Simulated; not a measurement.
# Cr2F4, PBE: a self-consistent calculation at fixed positions

Program: an electronic-structure code (development build), plane waves with its own PAW datasets. The cell is a known structure type with other elements put in, at an estimated volume. It was generated, and needn't be a real material.

## Input

Lengths are in Å, energies in eV and positions fractional. Keys for the starting density, mixing and convergence are left out.

```yaml
crystal:
  lattice:
    - [4.536189, 0.0, 0.0]
    - [0.0, 4.536189, 0.0]
    - [0.0, 0.0, 2.960356]
  atoms:
    - { symbol: Cr, position: [0.0, 0.0, 0.0], spin: 3, spin_axis: [1.0, 0.0, 0.0] }
    - { symbol: Cr, position: [0.5, 0.5, 0.5], spin: 3, spin_axis: [-0.5, 0.86602, 0.0] }
    - { symbol: F, position: [0.3028, 0.3028, 0.0] }
    - { symbol: F, position: [0.1972, 0.8028, 0.5] }
    - { symbol: F, position: [0.6972, 0.6972, 0.0] }
    - { symbol: F, position: [0.8028, 0.1972, 0.5] }
kpoints:
  mp_grid: { grid: [4, 4, 6], shift: [0.0, 0.0, 0.5] }
magnetization:
  noncollinear: true
  spin_orbit: false
scf:
  occupations: { method: fermi_dirac }
hamiltonian:
  pseudopotentials: { kind: paw }
  xc: pbe
basis:
  ecutwfc: 420
```

## Result

- Free energy: -9988.8810 eV per cell, -1664.8135 eV per atom (its zero depends on the PAW datasets)
- Energy extrapolated to zero smearing: -9988.8343 eV per cell
- Valence electrons: 56
- k-points at the start of the run: 18
- Spin: spinor wavefunctions
- Total spin moment of the cell: about (4.0, 6.9, 0.0) μB

Electrons near each atom are the smooth valence density's integral over a sphere (radii in Å: Cr 1.40, F 0.96). The spheres may overlap, only waves up to 11 Å⁻¹ are summed, and the values aren't ionic charges. The spin moments are the program's own, under a smooth weight round each atom that overlaps its neighbours', so an atom can show some of a neighbour's spin and they needn't add up to the total.

| Atom | Electrons | Spin moment (x, y, z), μB |
|---|---|---|
| Cr 1 | 14.25 | 1.90, 2.80, 0.00 |
| Cr 2 | 14.25 | 1.47, 3.04, 0.00 |
| F 3 | 6.84 | 0.31, 0.57, 0.00 |
| F 4 | 6.84 | 0.34, 0.56, 0.00 |
| F 5 | 6.84 | 0.31, 0.57, 0.00 |
| F 6 | 6.84 | 0.34, 0.56, 0.00 |

Long-wave Fourier components of the smooth valence density, as the integral over the cell of the density times exp(-iG·r), in electrons:

| h k l | d, Å | Re | Im |
|---|---|---|---|
| 1 1 0 | 3.208 | 22.0 | 0.00 |
| 1 -1 0 | 3.208 | 22.0 | 0.00 |
| 0 1 1 | 2.479 | 10.2 | 0.00 |
| 0 1 -1 | 2.479 | 10.2 | 0.00 |
| 1 0 1 | 2.479 | 10.2 | 0.00 |
| 1 0 -1 | 2.479 | 10.2 | 0.00 |
| 0 2 0 | 2.268 | 1.14 | 0.00 |
| 2 0 0 | 2.268 | 1.14 | 0.00 |
| 1 1 1 | 2.175 | -15.6 | 0.00 |
| 1 1 -1 | 2.175 | -15.6 | 0.00 |
| 1 -1 1 | 2.175 | 15.6 | 0.00 |
| 1 -1 -1 | 2.175 | 15.6 | 0.00 |
| 1 2 0 | 2.029 | 9.49 | 0.00 |
| 1 -2 0 | 2.029 | -9.49 | 0.00 |

This state isn't known to be the ground state.
